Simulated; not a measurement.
# B4Er2C4, a composed functional: a self-consistent calculation at fixed positions

Program: an electronic-structure code (development build), plane waves with its own PAW datasets. The cell matches entry 1526169 of the Crystallography Open Database, at 0.987 times its volume per atom.

## Input

Lengths are in Å, energies in eV and positions fractional. Keys for the starting density, mixing and convergence are left out.

```yaml
crystal:
  lattice:
    - [5.310279, 0.0, 0.0]
    - [0.0, 5.310279, 0.0]
    - [0.0, 0.0, 3.491626]
  atoms:
    - { symbol: B, position: [0.3624, 0.8624, 0.5] }
    - { symbol: B, position: [0.1376, 0.3624, 0.5] }
    - { symbol: B, position: [0.6376, 0.1376, 0.5] }
    - { symbol: B, position: [0.8624, 0.6376, 0.5] }
    - { symbol: Er, position: [0.0, 0.0, 0.0] }
    - { symbol: Er, position: [0.5, 0.5, 0.0] }
    - { symbol: C, position: [0.1619, 0.6619, 0.5] }
    - { symbol: C, position: [0.3381, 0.1619, 0.5] }
    - { symbol: C, position: [0.8381, 0.3381, 0.5] }
    - { symbol: C, position: [0.6619, 0.8381, 0.5] }
kpoints:
  mp_grid: { grid: [4, 4, 5], shift: [0.0, 0.0, 0.0] }
magnetization:
  spin_polarized: false
scf:
  occupations: { method: methfessel_paxton, width: 0.0496 }
  lower_state_search: "off"
hamiltonian:
  pseudopotentials: { kind: paw }
  xc: { exchange: b88, correlation: lyp }
basis:
  ecutwfc: 420
```

## Result

- Free energy: -25853.3838 eV per cell, -2585.3384 eV per atom (its zero depends on the PAW datasets)
- Energy extrapolated to zero smearing: -25853.3825 eV per cell
- Valence electrons: 72
- k-points at the start of the run: 18
- Spin: not polarised

Electrons near each atom are the smooth valence density's integral over a sphere (radii in Å: B 1.15, Er 1.40, C 1.06). The spheres may overlap, only waves up to 11 Å⁻¹ are summed, and the values aren't ionic charges.

| Atom | Electrons |
|---|---|
| B 1 | 3.89 |
| B 2 | 3.89 |
| B 3 | 3.89 |
| B 4 | 3.89 |
| Er 5 | 20.18 |
| Er 6 | 20.18 |
| C 7 | 4.39 |
| C 8 | 4.39 |
| C 9 | 4.39 |
| C 10 | 4.39 |

Long-wave Fourier components of the smooth valence density, as its integral over the cell times exp(-iG·r), in electrons:

| h k l | d, Å | Re | Im |
|---|---|---|---|
| 1 1 0 | 3.755 | 26.8 | 0.00 |
| 1 -1 0 | 3.755 | 26.8 | 0.00 |
| 0 0 1 | 3.492 | 13.9 | 0.00 |
| 0 2 0 | 2.655 | 21.9 | 0.00 |
| 2 0 0 | 2.655 | 21.9 | 0.00 |
| 1 1 1 | 2.557 | 30.0 | 0.00 |
| 1 1 -1 | 2.557 | 30.0 | 0.00 |
| 1 -1 1 | 2.557 | 30.0 | 0.00 |
| 1 -1 -1 | 2.557 | 30.0 | 0.00 |
| 1 2 0 | 2.375 | -2.89 | 0.00 |
| 1 -2 0 | 2.375 | 2.89 | 0.00 |
| 2 1 0 | 2.375 | 2.89 | 0.00 |
| 2 -1 0 | 2.375 | -2.89 | 0.00 |
| 0 2 1 | 2.114 | 25.0 | 0.00 |

This state isn't known to be the ground state.
